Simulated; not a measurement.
# Pd2Th2, PBEsol: a self-consistent calculation at fixed positions

Program: an electronic-structure code (development build), plane waves with its own PAW datasets. The cell is a known structure type with other elements put in, at an estimated volume. It was generated, and needn't be a real material.

## Input

Lengths are in Å, energies in eV and positions fractional. Keys for the starting density, mixing and convergence are left out.

```yaml
crystal:
  lattice:
    - [3.8564311, 0.0, 0.0]
    - [1.92821555, -5.38400974, 0.0]
    - [0.0, 0.0, -4.48394485]
  atoms:
    - { symbol: Pd, position: [0.414, 0.172, 0.75], spin: 1, spin_axis: [0.40781, 0.75019, 0.52049] }
    - { symbol: Pd, position: [0.586, 0.828, 0.25], spin: 1, spin_axis: [0.25078, -0.74746, -0.61515] }
    - { symbol: Th, position: [0.1362, 0.7276, 0.75] }
    - { symbol: Th, position: [0.8638, 0.2724, 0.25] }
kpoints:
  mp_grid: { grid: [5, 4, 4], shift: [0.0, 0.0, 0.0] }
magnetization:
  noncollinear: true
  spin_orbit: false
scf:
  occupations: { method: fermi_dirac }
hamiltonian:
  pseudopotentials: { kind: paw }
  xc: pbesol
basis:
  ecutwfc: 420
```

## Result

- Free energy: -39928.4655 eV per cell, -9982.1164 eV per atom (its zero depends on the PAW datasets)
- Energy extrapolated to zero smearing: -39928.4075 eV per cell
- Valence electrons: 60
- k-points at the start of the run: 33
- Spin: spinor wavefunctions, with every site's spin moment under 0.01 μB

Electrons near each atom are the smooth valence density's integral over a sphere (radii in Å: Pd 1.40, Th 1.40). The spheres may overlap, only waves up to 11 Å⁻¹ are summed, and the values aren't ionic charges.

| Atom | Electrons |
|---|---|
| Pd 1 | 17.49 |
| Pd 2 | 17.49 |
| Th 3 | 8.59 |
| Th 4 | 8.59 |

Long-wave Fourier components of the smooth valence density, as the integral over the cell of the density times exp(-iG·r), in electrons:

| h k l | d, Å | Re | Im |
|---|---|---|---|
| 0 1 0 | 5.384 | 12.4 | 0.00 |
| 1 0 0 | 3.631 | -15.8 | 0.00 |
| 1 1 0 | 3.631 | -15.8 | 0.00 |
| 0 1 1 | 3.446 | 13.0 | 0.00 |
| 0 1 -1 | 3.446 | -13.0 | 0.00 |
| 1 0 1 | 2.822 | 16.4 | 0.00 |
| 1 0 -1 | 2.822 | -16.4 | 0.00 |
| 1 1 1 | 2.822 | -16.4 | 0.00 |
| 1 1 -1 | 2.822 | 16.4 | 0.00 |
| 0 2 0 | 2.692 | -17.6 | 0.00 |
| 1 2 0 | 2.627 | -3.59 | 0.00 |
| 1 -1 0 | 2.627 | -3.59 | 0.00 |
| 0 2 1 | 2.308 | 15.8 | 0.00 |
| 0 2 -1 | 2.308 | -15.8 | 0.00 |

This state isn't known to be the ground state.
